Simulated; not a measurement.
# Ge3CuLu2, PBE: a self-consistent calculation at fixed positions

Program: an electronic-structure code (development build), plane waves with its own PAW datasets. The cell is a known structure type with other elements put in, at an estimated volume. It was generated, and needn't be a real material.

## Input

Lengths are in Å, energies in eV and positions fractional. Keys for the starting density, mixing and convergence are left out.

```yaml
crystal:
  lattice:
    - [3.712931, 0.0, 0.0]
    - [0.0, 3.712931, 0.0]
    - [0.0, 0.0, 8.137374]
  atoms:
    - { symbol: Ge, position: [0.5, 0.5, 0.0] }
    - { symbol: Cu, position: [0.0, 0.0, 0.0] }
    - { symbol: Lu, position: [0.0, 0.5, 0.734] }
    - { symbol: Lu, position: [0.5, 0.0, 0.266] }
    - { symbol: Ge, position: [0.0, 0.5, 0.382] }
    - { symbol: Ge, position: [0.5, 0.0, 0.618] }
kpoints:
  mp_grid: { grid: [5, 5, 3], shift: [0.5, 0.5, 0.5] }
magnetization:
  spin_polarized: false
scf:
  occupations: { method: fermi_dirac }
  lower_state_search: "off"
hamiltonian:
  pseudopotentials: { kind: paw }
  xc: pbe
basis:
  ecutwfc: 420
```

## Result

- Free energy: -48975.2921 eV per cell, -8162.5487 eV per atom (its zero depends on the PAW datasets)
- Energy extrapolated to zero smearing: -48975.1930 eV per cell
- Valence electrons: 111
- k-points at the start of the run: 12
- Spin: not polarised

Electrons near each atom are the smooth valence density's integral over a sphere (radii in Å: Ge 1.40, Cu 1.40, Lu 1.40). The spheres may overlap, only waves up to 11 Å⁻¹ are summed, and the values aren't ionic charges.

| Atom | Electrons |
|---|---|
| Ge 1 | 13.09 |
| Cu 2 | 18.63 |
| Lu 3 | 23.06 |
| Lu 4 | 23.06 |
| Ge 5 | 13.02 |
| Ge 6 | 13.02 |

Long-wave Fourier components of the smooth valence density, as its integral over the cell times exp(-iG·r), in electrons:

| h k l | d, Å | Re | Im |
|---|---|---|---|
| 0 0 1 | 8.137 | 7.24 | 0.00 |
| 0 0 2 | 4.069 | -9.68 | 0.00 |
| 0 1 0 | 3.713 | 4.99 | 0.00 |
| 1 0 0 | 3.713 | 4.99 | 0.00 |
| 0 1 1 | 3.378 | 4.93 | -22.5 |
| 0 1 -1 | 3.378 | 4.93 | 22.5 |
| 1 0 1 | 3.378 | 4.93 | 22.5 |
| 1 0 -1 | 3.378 | 4.93 | -22.5 |
| 0 1 2 | 2.743 | 4.79 | -11.7 |
| 0 1 -2 | 2.743 | 4.79 | 11.7 |
| 1 0 2 | 2.743 | 4.79 | 11.7 |
| 1 0 -2 | 2.743 | 4.79 | -11.7 |
| 0 0 3 | 2.712 | 43.6 | 0.00 |
| 1 1 0 | 2.625 | -26.7 | 0.00 |

This state isn't known to be the ground state.
